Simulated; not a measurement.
# Eu2Re2Mg2F2, a composed functional: a self-consistent calculation at fixed positions

Program: an electronic-structure code (development build), plane waves with its own PAW datasets. The cell is a known structure type with other elements put in, at an estimated volume. It was generated, and needn't be a real material.

## Input

Lengths are in Å, energies in eV and positions fractional. Keys for the starting density, mixing and convergence are left out.

```yaml
crystal:
  lattice:
    - [4.115971, 0.0, 0.0]
    - [0.0, 4.115971, 0.0]
    - [0.0, 0.0, 9.069903]
  atoms:
    - { symbol: Eu, position: [0.5, 0.0, 0.34531] }
    - { symbol: Eu, position: [0.0, 0.5, 0.65469] }
    - { symbol: Re, position: [0.0, 0.5, 0.1684] }
    - { symbol: Re, position: [0.5, 0.0, 0.8316] }
    - { symbol: Mg, position: [0.0, 0.0, 0.0] }
    - { symbol: Mg, position: [0.5, 0.5, 0.0] }
    - { symbol: F, position: [0.5, 0.5, 0.5] }
    - { symbol: F, position: [0.0, 0.0, 0.5] }
kpoints:
  mp_grid: { grid: [5, 5, 2], shift: [0.0, 0.0, 0.5] }
magnetization:
  spin_polarized: false
scf:
  occupations: { method: fermi_dirac }
  lower_state_search: "off"
hamiltonian:
  pseudopotentials: { kind: paw }
  xc: { exchange: slater, correlation: lda }
total_charge: 2
basis:
  ecutwfc: 420
```

## Result

- Free energy: -43744.7859 eV per cell, -5468.0982 eV per atom (its zero depends on the PAW datasets)
- Energy extrapolated to zero smearing: -43743.8710 eV per cell
- Valence electrons: 96
- k-points at the start of the run: 6
- Spin: not polarised

Electrons near each atom are the smooth valence density's integral over a sphere (radii in Å: Eu 1.40, Re 1.40, Mg 1.40, F 0.96). The spheres may overlap, only waves up to 11 Å⁻¹ are summed, and the values aren't ionic charges.

| Atom | Electrons |
|---|---|
| Eu 1 | 14.48 |
| Eu 2 | 14.48 |
| Re 3 | 13.34 |
| Re 4 | 13.34 |
| Mg 5 | 9.42 |
| Mg 6 | 9.42 |
| F 7 | 6.64 |
| F 8 | 6.64 |

Long-wave Fourier components of the smooth valence density, as its integral over the cell times exp(-iG·r), in electrons:

| h k l | d, Å | Re | Im |
|---|---|---|---|
| 0 0 1 | 9.070 | 1.45 | 0.00 |
| 0 0 2 | 4.535 | 8.28 | 0.00 |
| 0 1 1 | 3.748 | 0.00 | -1.35 |
| 0 1 -1 | 3.748 | 0.00 | 1.35 |
| 1 0 1 | 3.748 | 0.00 | 1.35 |
| 1 0 -1 | 3.748 | 0.00 | -1.35 |
| 0 1 2 | 3.048 | 0.00 | 32.4 |
| 0 1 -2 | 3.048 | 0.00 | -32.4 |
| 1 0 2 | 3.048 | 0.00 | -32.4 |
| 1 0 -2 | 3.048 | 0.00 | 32.4 |
| 0 0 3 | 3.023 | 5.57 | 0.00 |
| 1 1 0 | 2.910 | -9.58 | 0.00 |
| 1 -1 0 | 2.910 | -9.58 | 0.00 |
| 1 1 1 | 2.771 | 5.89 | 0.00 |

This state isn't known to be the ground state.
